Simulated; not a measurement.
# MgPdLiSn, a composed functional: a self-consistent calculation at fixed positions

Program: an electronic-structure code (development build), plane waves with its own PAW datasets. The cell is a slab in vacuum. It was generated, and needn't be a real material.

## Input

Lengths are in Å, energies in eV and positions fractional. Keys for the starting density, mixing and convergence are left out.

```yaml
crystal:
  lattice:
    - [4.563291, 0.0, 0.0]
    - [2.352796, 3.976182, 0.0]
    - [0.0, 0.0, 14.335128]
  atoms:
    - { symbol: Mg, position: [0.77565, 0.786007, 0.225103] }
    - { symbol: Pd, position: [0.45632, 0.426753, 0.154893] }
    - { symbol: Li, position: [0.778942, 0.786887, 0.037002] }
    - { symbol: Sn, position: [0.138282, 0.084767, 0.099934] }
kpoints:
  mp_grid: { grid: [5, 5, 1], shift: [0.0, 0.5, 0.0] }
magnetization:
  spin_polarized: false
scf:
  occupations: { method: fermi_dirac }
  lower_state_search: "off"
hamiltonian:
  pseudopotentials: { kind: paw }
  xc: { exchange: rpw86, correlation: lyp }
basis:
  ecutwfc: 420
```

## Result

- Free energy: -15226.4857 eV per cell, -3806.6214 eV per atom (its zero depends on the PAW datasets)
- Energy extrapolated to zero smearing: -15226.4603 eV per cell
- Valence electrons: 45
- k-points at the start of the run: 13
- Spin: not polarised

Electrons near each atom are the smooth valence density's integral over a sphere (radii in Å: Mg 1.40, Pd 1.40, Li 1.40, Sn 1.40). The spheres may overlap, only waves up to 11 Å⁻¹ are summed, and the values aren't ionic charges.

| Atom | Electrons |
|---|---|
| Mg 1 | 8.85 |
| Pd 2 | 17.29 |
| Li 3 | 2.60 |
| Sn 4 | 12.34 |

Long-wave Fourier components of the smooth valence density, as its integral over the cell times exp(-iG·r), in electrons:

| h k l | d, Å | Re | Im |
|---|---|---|---|
| 0 0 1 | 14.335 | 25.3 | -32.9 |
| 0 0 2 | 7.168 | -8.61 | -31.5 |
| 0 0 3 | 4.778 | -20.2 | -7.82 |
| 1 1 0 | 3.988 | 2.97 | 3.28 |
| 0 1 0 | 3.976 | -1.65 | -1.70 |
| 1 0 0 | 3.927 | -5.37 | -1.69 |
| 1 1 1 | 3.842 | 9.16 | -3.25 |
| 1 1 -1 | 3.842 | -0.94 | 0.47 |
| 0 1 1 | 3.832 | 0.65 | -0.94 |
| 0 1 -1 | 3.832 | 0.70 | -7.70 |
| 1 0 1 | 3.788 | -1.17 | 0.93 |
| 1 0 -1 | 3.788 | -2.34 | -10.8 |
| 0 0 4 | 3.584 | -9.76 | 6.35 |
| 1 1 2 | 3.485 | 2.75 | -15.3 |

This state isn't known to be the ground state.
